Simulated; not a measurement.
# Pt2DySi2, PBE: a self-consistent calculation at fixed positions

Program: an electronic-structure code (development build), plane waves with its own PAW datasets. The cell matches entry 1525173 of the Crystallography Open Database, at 1.033 times its volume per atom.

## Input

Lengths are in Å, energies in eV and positions fractional. Keys for the starting density, mixing and convergence are left out.

```yaml
crystal:
  lattice:
    - [0.0, 4.197007, 0.0]
    - [4.197007, 0.0, 0.0]
    - [2.098503, 2.098503, -4.958169]
  atoms:
    - { symbol: Pt, position: [0.75, 0.25, 0.5] }
    - { symbol: Pt, position: [0.25, 0.75, 0.5] }
    - { symbol: Dy, position: [0.0, 0.0, 0.0] }
    - { symbol: Si, position: [0.375, 0.375, 0.25] }
    - { symbol: Si, position: [0.625, 0.625, 0.75] }
kpoints:
  mp_grid: { grid: [5, 5, 4], shift: [0.0, 0.0, 0.0] }
magnetization:
  spin_polarized: false
scf:
  occupations: { method: fermi_dirac }
  lower_state_search: "off"
hamiltonian:
  pseudopotentials: { kind: paw }
  xc: pbe
basis:
  ecutwfc: 420
```

## Result

- Free energy: -36924.4137 eV per cell, -7384.8827 eV per atom (its zero depends on the PAW datasets)
- Energy extrapolated to zero smearing: -36924.0023 eV per cell
- Valence electrons: 64
- k-points at the start of the run: 33
- Spin: not polarised

Electrons near each atom are the smooth valence density's integral over a sphere (radii in Å: Pt 1.40, Dy 1.40, Si 1.40). The spheres may overlap, only waves up to 11 Å⁻¹ are summed, and the values aren't ionic charges.

| Atom | Electrons |
|---|---|
| Pt 1 | 17.24 |
| Pt 2 | 17.24 |
| Dy 3 | 17.87 |
| Si 4 | 3.80 |
| Si 5 | 3.80 |

Long-wave Fourier components of the smooth valence density, as its integral over the cell times exp(-iG·r), in electrons:

| h k l | d, Å | Re | Im |
|---|---|---|---|
| 0 0 1 | 4.958 | -13.1 | 0.00 |
| 0 1 0 | 3.865 | 12.1 | 0.00 |
| 0 1 1 | 3.865 | 12.1 | 0.00 |
| 1 0 0 | 3.865 | 12.1 | 0.00 |
| 1 0 1 | 3.865 | 12.1 | 0.00 |
| 1 1 1 | 2.968 | -6.93 | 0.00 |
| 1 -1 0 | 2.968 | -6.93 | 0.00 |
| 0 1 2 | 2.597 | 12.2 | 0.00 |
| 0 1 -1 | 2.597 | 12.2 | 0.00 |
| 1 0 2 | 2.597 | 12.2 | 0.00 |
| 1 0 -1 | 2.597 | 12.2 | 0.00 |
| 1 1 0 | 2.546 | 29.3 | 0.00 |
| 1 1 2 | 2.546 | 29.3 | 0.00 |
| 1 -1 1 | 2.546 | 29.3 | 0.00 |

This state isn't known to be the ground state.
